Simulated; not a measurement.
# BaNaPdO3, PBEsol with spin-orbit coupling: a self-consistent calculation at fixed positions

Program: an electronic-structure code (development build), plane waves with its own PAW datasets. The cell is a crystal's, with a point defect. It was generated, and needn't be a real material.

## Input

Lengths are in Å, energies in eV and positions fractional. Keys for the starting density, mixing and convergence are left out.

```yaml
crystal:
  lattice:
    - [-0.111044, 0.087444, 3.645271]
    - [0.092125, -3.77986, -0.093001]
    - [6.321707, 1.695659, -1.969134]
  atoms:
    - { symbol: Ba, position: [0.336689, 0.377977, 0.724391] }
    - { symbol: Na, position: [0.625667, 0.61773, 0.264398] }
    - { symbol: Pd, position: [0.936732, 0.995294, 0.971266], spin: 1, spin_axis: [-0.57749, -0.68198, 0.44879] }
    - { symbol: O, position: [0.0524, 0.518695, 0.004956] }
    - { symbol: O, position: [0.130696, 0.169829, 0.276754] }
    - { symbol: O, position: [0.854894, 0.788529, 0.674013] }
kpoints:
  mp_grid: { grid: [5, 5, 3], shift: [0.5, 0.0, 0.5] }
magnetization:
  noncollinear: true
  spin_orbit: true
scf:
  occupations: { method: fermi_dirac }
hamiltonian:
  pseudopotentials: { kind: paw_fr }
  xc: pbesol
basis:
  ecutwfc: 420
```

## Result

- Free energy: -15934.2086 eV per cell, -2655.7014 eV per atom (its zero depends on the PAW datasets)
- Energy extrapolated to zero smearing: -15934.1456 eV per cell
- Valence electrons: 55
- k-points at the start of the run: 75
- Spin: spinor wavefunctions
- Total spin moment of the cell: about (-0.7, 0.0, -0.2) μB

Electrons near each atom are the smooth valence density's integral over a sphere (radii in Å: Ba 1.40, Na 1.40, Pd 1.40, O 0.95). The spheres may overlap, only waves up to 11 Å⁻¹ are summed, and the values aren't ionic charges. The spin moments are the program's own, under a smooth weight round each atom that overlaps its neighbours', so an atom can show some of a neighbour's spin and they needn't add up to the total.

| Atom | Electrons | Spin moment (x, y, z), μB |
|---|---|---|
| Ba 1 | 7.61 | -0.01, 0.00, 0.00 |
| Na 2 | 8.37 | -0.01, 0.00, 0.00 |
| Pd 3 | 18.10 | -0.20, 0.00, -0.04 |
| O 4 | 5.74 | -0.05, 0.00, -0.01 |
| O 5 | 5.52 | -0.33, -0.01, -0.07 |
| O 6 | 5.67 | -0.13, 0.00, -0.03 |

Long-wave Fourier components of the smooth valence density, as its integral over the cell times exp(-iG·r), in electrons:

| h k l | d, Å | Re | Im |
|---|---|---|---|
| 0 0 1 | 6.298 | 15.9 | 1.47 |
| 0 1 0 | 3.661 | 3.08 | 3.02 |
| 0 1 -1 | 3.570 | 8.54 | -3.63 |
| 1 0 -1 | 3.551 | 14.3 | -1.69 |
| 1 0 0 | 3.441 | 15.2 | 4.88 |
| 0 0 2 | 3.149 | -1.64 | 1.77 |
| 0 1 1 | 2.873 | 5.66 | 3.07 |
| 1 0 -2 | 2.833 | 14.6 | -0.25 |
| 0 1 -2 | 2.745 | 6.93 | -4.19 |
| 1 -1 0 | 2.682 | 22.4 | 4.36 |
| 1 0 1 | 2.672 | 12.3 | 5.75 |
| 1 1 -1 | 2.560 | 22.3 | 5.22 |
| 1 -1 -1 | 2.538 | 1.13 | 7.48 |
| 1 -1 1 | 2.402 | 2.68 | 1.81 |

This state isn't known to be the ground state.
